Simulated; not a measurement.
# Ba2Ti2O6, PBE: a self-consistent calculation at fixed positions

Program: an electronic-structure code (development build), plane waves with its own PAW datasets. The cell matches entry 2100858 of the Crystallography Open Database, at 1.013 times its volume per atom.

## Input

Lengths are in Å, energies in eV and positions fractional. Keys for the starting density, mixing and convergence are left out.

```yaml
crystal:
  lattice:
    - [4.01652109, 0.0, 0.0]
    - [0.0, 4.01652109, 0.0]
    - [0.0, 0.0, 8.06959435]
  atoms:
    - { symbol: Ba, position: [0.0, 0.0, 0.0] }
    - { symbol: Ba, position: [0.0, 0.0, 0.5] }
    - { symbol: Ti, position: [0.5, 0.5, 0.241] }
    - { symbol: Ti, position: [0.5, 0.5, 0.741] }
    - { symbol: O, position: [0.5, 0.5, 0.008] }
    - { symbol: O, position: [0.5, 0.5, 0.508] }
    - { symbol: O, position: [0.5, 0.0, 0.2575] }
    - { symbol: O, position: [0.5, 0.0, 0.7575] }
    - { symbol: O, position: [0.0, 0.5, 0.2575] }
    - { symbol: O, position: [0.0, 0.5, 0.7575] }
kpoints:
  mp_grid: { grid: [5, 5, 3], shift: [0.5, 0.5, 0.5] }
magnetization:
  spin_polarized: false
scf:
  occupations: { method: fermi_dirac, width: 0.1189 }
hamiltonian:
  pseudopotentials: { kind: paw }
  xc: pbe
basis:
  ecutwfc: 420
```

## Result

- Free energy: -20319.1732 eV per cell, -2031.9173 eV per atom (its zero depends on the PAW datasets)
- Energy extrapolated to zero smearing: -20319.1731 eV per cell
- Valence electrons: 80
- k-points at the start of the run: 12
- Spin: not polarised

Electrons near each atom are the smooth valence density's integral over a sphere (radii in Å: Ba 1.40, Ti 1.40, O 0.95). The spheres may overlap, only waves up to 11 Å⁻¹ are summed, and the values aren't ionic charges.

| Atom | Electrons |
|---|---|
| Ba 1 | 7.44 |
| Ba 2 | 7.44 |
| Ti 3 | 11.69 |
| Ti 4 | 11.69 |
| O 5 | 5.70 |
| O 6 | 5.70 |
| O 7 | 5.69 |
| O 8 | 5.69 |
| O 9 | 5.69 |
| O 10 | 5.69 |

Long-wave Fourier components of the smooth valence density, as its integral over the cell times exp(-iG·r), in electrons:

| h k l | d, Å | Re | Im |
|---|---|---|---|
| 0 0 2 | 4.035 | -16.9 | -1.08 |
| 0 1 0 | 4.016 | -17.0 | 0.00 |
| 1 0 0 | 4.016 | -17.0 | 0.00 |
| 0 1 2 | 2.846 | 11.1 | 2.48 |
| 0 1 -2 | 2.846 | 11.1 | -2.48 |
| 1 0 2 | 2.846 | 11.1 | 2.48 |
| 1 0 -2 | 2.846 | 11.1 | -2.48 |
| 1 1 0 | 2.840 | 11.1 | 0.00 |
| 1 -1 0 | 2.840 | 11.1 | 0.00 |
| 1 1 2 | 2.322 | 14.1 | -3.44 |
| 1 1 -2 | 2.322 | 14.1 | 3.44 |
| 1 -1 2 | 2.322 | 14.1 | -3.44 |
| 1 -1 -2 | 2.322 | 14.1 | 3.44 |
| 0 0 4 | 2.017 | 29.4 | -1.43 |

This state isn't known to be the ground state.
